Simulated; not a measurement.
# O8As2Dy2, r2SCAN: a self-consistent calculation at fixed positions

Program: an electronic-structure code (development build), plane waves with its own PAW datasets. The cell matches entry 1530308 of the Crystallography Open Database, at 0.979 times its volume per atom.

## Input

Lengths are in Å, energies in eV and positions fractional. Keys for the starting density, mixing and convergence are left out.

```yaml
crystal:
  lattice:
    - [-3.505973, 3.505973, 3.129216]
    - [3.505973, -3.505973, 3.129216]
    - [3.505973, 3.505973, -3.129216]
  atoms:
    - { symbol: O, position: [0.508, 0.327, 0.181] }
    - { symbol: O, position: [0.077, 0.396, 0.319] }
    - { symbol: O, position: [0.146, 0.327, 0.819] }
    - { symbol: O, position: [0.077, 0.758, 0.681] }
    - { symbol: O, position: [0.242, 0.923, 0.319] }
    - { symbol: O, position: [0.673, 0.492, 0.819] }
    - { symbol: O, position: [0.604, 0.923, 0.681] }
    - { symbol: O, position: [0.673, 0.854, 0.181] }
    - { symbol: As, position: [0.5, 0.5, 0.0] }
    - { symbol: As, position: [0.25, 0.75, 0.5] }
    - { symbol: Dy, position: [0.0, 0.0, 0.0] }
    - { symbol: Dy, position: [0.75, 0.25, 0.5] }
kpoints:
  mp_grid: { grid: [4, 4, 4], shift: [0.0, 0.0, 0.0] }
magnetization:
  spin_polarized: false
scf:
  occupations: { method: fermi_dirac, width: 0.0888 }
  lower_state_search: standard
hamiltonian:
  pseudopotentials: { kind: paw }
  xc: r2scan
basis:
  ecutwfc: 500
```

## Result

- Free energy: -35513.4606 eV per cell, -2959.4551 eV per atom (its zero depends on the PAW datasets)
- Energy extrapolated to zero smearing: -35513.2269 eV per cell
- Valence electrons: 118
- k-points at the start of the run: 36 (the crystal's symmetry wasn't imposed)
- Spin: not polarised

Electrons near each atom are the smooth valence density's integral over a sphere (radii in Å: O 0.95, As 1.40, Dy 1.40). The spheres may overlap, only waves up to 11 Å⁻¹ are summed, and the values aren't ionic charges.

| Atom | Electrons |
|---|---|
| O 1 | 5.87 |
| O 2 | 5.87 |
| O 3 | 5.87 |
| O 4 | 5.87 |
| O 5 | 5.87 |
| O 6 | 5.87 |
| O 7 | 5.87 |
| O 8 | 5.87 |
| As 9 | 17.13 |
| As 10 | 17.13 |
| Dy 11 | 17.79 |
| Dy 12 | 17.79 |

Long-wave Fourier components of the smooth valence density, as its integral over the cell times exp(-iG·r), in electrons:

| h k l | d, Å | Re | Im |
|---|---|---|---|
| 0 1 0 | 4.669 | 2.18 | -2.17 |
| 0 1 -1 | 4.669 | 2.19 | 2.18 |
| 1 0 0 | 4.669 | 2.17 | 2.18 |
| 1 0 -1 | 4.669 | 2.18 | -2.19 |
| 1 -1 -1 | 3.506 | 55.8 | -0.02 |
| 1 -1 1 | 3.506 | 55.8 | 0.02 |
| 1 -2 0 | 2.804 | -4.65 | 4.66 |
| 1 -2 1 | 2.804 | -4.69 | -4.67 |
| 2 -1 0 | 2.804 | -4.66 | 4.65 |
| 2 -1 -1 | 2.804 | -4.67 | -4.69 |
| 0 1 1 | 2.804 | -4.67 | -4.66 |
| 0 1 -2 | 2.804 | -4.68 | 4.65 |
| 1 0 1 | 2.804 | -4.66 | 4.67 |
| 1 0 -2 | 2.804 | -4.65 | -4.68 |

This state isn't known to be the ground state.
